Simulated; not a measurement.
# Zr2B2F8, r2SCAN: a self-consistent calculation at fixed positions

Program: an electronic-structure code (development build), plane waves with its own PAW datasets. The cell is a known structure type with other elements put in, at an estimated volume. It was generated, and needn't be a real material.

## Input

Lengths are in Å, energies in eV and positions fractional. Keys for the starting density, mixing and convergence are left out.

```yaml
crystal:
  lattice:
    - [3.389953, 3.104895, 0.0]
    - [3.389953, -3.104895, 0.0]
    - [0.0, 0.0, -6.735083]
  atoms:
    - { symbol: Zr, position: [0.6552, 0.3448, 0.75] }
    - { symbol: Zr, position: [0.3448, 0.6552, 0.25] }
    - { symbol: B, position: [0.1608, 0.8392, 0.75] }
    - { symbol: B, position: [0.8392, 0.1608, 0.25] }
    - { symbol: F, position: [0.292, 0.708, 0.9154] }
    - { symbol: F, position: [0.708, 0.292, 0.4154] }
    - { symbol: F, position: [0.708, 0.292, 0.0846] }
    - { symbol: F, position: [0.292, 0.708, 0.5846] }
    - { symbol: F, position: [0.1956, 0.1332, 0.75] }
    - { symbol: F, position: [0.8044, 0.8668, 0.25] }
    - { symbol: F, position: [0.1332, 0.1956, 0.25] }
    - { symbol: F, position: [0.8668, 0.8044, 0.75] }
kpoints:
  mp_grid: { grid: [4, 4, 3], shift: [0.0, 0.0, 0.5] }
magnetization:
  spin_polarized: false
scf:
  occupations: { method: methfessel_paxton, width: 0.011 }
  lower_state_search: "off"
hamiltonian:
  pseudopotentials: { kind: paw }
  xc: r2scan
basis:
  ecutwfc: 500
```

## Result

- Free energy: -15180.2178 eV per cell, -1265.0181 eV per atom (its zero depends on the PAW datasets)
- Energy extrapolated to zero smearing: -15180.2178 eV per cell
- Valence electrons: 86
- k-points at the start of the run: 14
- Spin: not polarised

Electrons near each atom are the smooth valence density's integral over a sphere (radii in Å: Zr 1.40, B 1.15, F 0.96). The spheres may overlap, only waves up to 11 Å⁻¹ are summed, and the values aren't ionic charges.

| Atom | Electrons |
|---|---|
| Zr 1 | 10.11 |
| Zr 2 | 10.11 |
| B 3 | 6.54 |
| B 4 | 6.54 |
| F 5 | 6.91 |
| F 6 | 6.91 |
| F 7 | 6.91 |
| F 8 | 6.91 |
| F 9 | 6.90 |
| F 10 | 6.90 |
| F 11 | 6.90 |
| F 12 | 6.90 |

Long-wave Fourier components of the smooth valence density, as its integral over the cell times exp(-iG·r), in electrons:

| h k l | d, Å | Re | Im |
|---|---|---|---|
| 0 1 0 | 4.579 | -1.60 | 0.00 |
| 1 0 0 | 4.579 | -1.60 | 0.00 |
| 0 1 1 | 3.787 | -4.12 | 0.00 |
| 0 1 -1 | 3.787 | 4.12 | 0.00 |
| 1 0 1 | 3.787 | 4.12 | 0.00 |
| 1 0 -1 | 3.787 | -4.12 | 0.00 |
| 1 1 0 | 3.390 | 27.8 | 0.00 |
| 0 0 2 | 3.368 | -27.4 | 0.00 |
| 1 -1 0 | 3.105 | -4.56 | 0.00 |
| 1 -1 1 | 2.820 | 15.3 | 0.00 |
| 1 -1 -1 | 2.820 | -15.3 | 0.00 |
| 0 1 2 | 2.713 | -7.94 | 0.00 |
| 0 1 -2 | 2.713 | -7.94 | 0.00 |
| 1 0 2 | 2.713 | -7.94 | 0.00 |

This state isn't known to be the ground state.
